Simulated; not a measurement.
# N3Ca3BC, PBE: a self-consistent calculation at fixed positions

Program: an electronic-structure code (development build), plane waves with its own PAW datasets. The cell is a crystal's, with a point defect. It was generated, and needn't be a real material.

## Input

Lengths are in Å, energies in eV and positions fractional. Keys for the starting density, mixing and convergence are left out.

```yaml
crystal:
  lattice:
    - [3.649846, -0.002913, 0.00607]
    - [-0.002913, 3.638614, 0.001832]
    - [0.014046, 0.004239, 8.432849]
  atoms:
    - { symbol: "N", position: [0.98501, 0.028921, 0.340052] }
    - { symbol: "N", position: [0.006239, 0.996282, 0.662083] }
    - { symbol: Ca, position: [0.488427, 0.527619, 0.263852] }
    - { symbol: Ca, position: [0.504178, 0.520714, 0.724328] }
    - { symbol: "N", position: [0.520347, 0.488652, 0.995535] }
    - { symbol: Ca, position: [0.000839, 0.002033, 0.00747] }
    - { symbol: B, position: [0.992404, 0.987044, 0.486758] }
    - { symbol: C, position: [0.057673, 0.446914, 0.505391] }
kpoints:
  mp_grid: { grid: [5, 5, 2], shift: [0.0, 0.5, 0.0] }
magnetization:
  spin_polarized: false
scf:
  occupations: { method: fermi_dirac }
  lower_state_search: "off"
hamiltonian:
  pseudopotentials: { kind: paw }
  xc: pbe
basis:
  ecutwfc: 420
```

## Result

- Free energy: -7009.8206 eV per cell, -876.2276 eV per atom (its zero depends on the PAW datasets)
- Energy extrapolated to zero smearing: -7009.7806 eV per cell
- Valence electrons: 52
- k-points at the start of the run: 26
- Spin: not polarised

Electrons near each atom are the smooth valence density's integral over a sphere (radii in Å: N 1.02, Ca 1.40, B 1.15, C 1.06). The spheres may overlap, only waves up to 11 Å⁻¹ are summed, and the values aren't ionic charges.

| Atom | Electrons |
|---|---|
| N 1 | 5.16 |
| N 2 | 4.85 |
| Ca 3 | 8.62 |
| Ca 4 | 8.63 |
| N 5 | 4.73 |
| Ca 6 | 8.52 |
| B 7 | 4.66 |
| C 8 | 3.55 |

Long-wave Fourier components of the smooth valence density, as its integral over the cell times exp(-iG·r), in electrons:

| h k l | d, Å | Re | Im |
|---|---|---|---|
| 0 0 1 | 8.433 | 0.21 | -0.40 |
| 0 0 2 | 4.216 | -0.89 | -1.30 |
| 1 0 0 | 3.650 | 1.29 | -0.47 |
| 0 1 0 | 3.639 | -3.80 | 0.20 |
| 1 0 1 | 3.354 | -4.13 | 0.78 |
| 1 0 -1 | 3.345 | -3.79 | 1.62 |
| 0 1 1 | 3.342 | 0.57 | -0.11 |
| 0 1 -1 | 3.340 | 1.25 | 0.96 |
| 0 0 3 | 2.811 | 15.9 | -0.33 |
| 1 0 2 | 2.764 | 12.0 | 0.13 |
| 0 1 2 | 2.756 | 8.73 | -1.73 |
| 1 0 -2 | 2.755 | 12.7 | -0.37 |
| 0 1 -2 | 2.753 | 7.55 | -2.61 |
| 1 -1 0 | 2.579 | 23.1 | 2.91 |

This state isn't known to be the ground state.
